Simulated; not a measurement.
# Pt2Nd2P2, PBE: a self-consistent calculation at fixed positions

Program: an electronic-structure code (development build), plane waves with its own PAW datasets. The cell is a known structure type with other elements put in, then strained and with its atoms displaced. It was generated, and needn't be a real material.

## Input

Lengths are in Å, energies in eV and positions fractional. Keys for the starting density, mixing and convergence are left out.

```yaml
crystal:
  lattice:
    - [-2.263046, 3.625224, 3.813386]
    - [4.556788, 0.002993, 0.01482]
    - [2.268013, 3.592949, -3.77967]
  atoms:
    - { symbol: Pt, position: [0.041587, 0.299376, 0.389895] }
    - { symbol: Pt, position: [0.614377, 0.306248, 0.988493] }
    - { symbol: Nd, position: [0.139092, 0.684835, 0.807089] }
    - { symbol: Nd, position: [0.637032, 0.660061, 0.385127] }
    - { symbol: P, position: [0.191117, 0.985004, 0.234162] }
    - { symbol: P, position: [0.786346, 0.017118, 0.802712] }
kpoints:
  mp_grid: { grid: [4, 5, 4], shift: [0.5, 0.5, 0.0] }
magnetization:
  spin_polarized: false
scf:
  occupations: { method: fermi_dirac }
  lower_state_search: "off"
hamiltonian:
  pseudopotentials: { kind: paw }
  xc: pbe
basis:
  ecutwfc: 420
```

## Result

- Free energy: -41222.7283 eV per cell, -6870.4547 eV per atom (its zero depends on the PAW datasets)
- Energy extrapolated to zero smearing: -41222.1671 eV per cell
- Valence electrons: 74
- k-points at the start of the run: 40
- Spin: not polarised

Electrons near each atom are the smooth valence density's integral over a sphere (radii in Å: Pt 1.40, Nd 1.40, P 1.39). The spheres may overlap, only waves up to 11 Å⁻¹ are summed, and the values aren't ionic charges.

| Atom | Electrons |
|---|---|
| Pt 1 | 17.04 |
| Pt 2 | 16.97 |
| Nd 3 | 11.57 |
| Nd 4 | 11.55 |
| P 5 | 4.54 |
| P 6 | 4.50 |

Long-wave Fourier components of the smooth valence density, as its integral over the cell times exp(-iG·r), in electrons:

| h k l | d, Å | Re | Im |
|---|---|---|---|
| 1 0 0 | 5.261 | 5.27 | 6.14 |
| 0 0 1 | 5.212 | 0.75 | -5.80 |
| 0 1 0 | 3.921 | -11.2 | -9.94 |
| 1 -1 -1 | 3.898 | -20.6 | -10.0 |
| 0 1 1 | 3.855 | -7.24 | -3.49 |
| 1 -1 0 | 3.851 | -4.03 | -0.30 |
| 1 0 -1 | 3.804 | -15.7 | 5.14 |
| 1 0 1 | 3.609 | -10.2 | 4.14 |
| 1 1 0 | 2.722 | 5.22 | -3.84 |
| 0 1 -1 | 2.707 | 7.60 | -5.28 |
| 2 -1 -1 | 2.705 | 3.96 | -2.00 |
| 1 -1 -2 | 2.693 | 9.77 | -6.76 |
| 1 1 1 | 2.663 | -1.22 | 23.8 |
| 2 -1 0 | 2.653 | -0.43 | 20.1 |

This state isn't known to be the ground state.
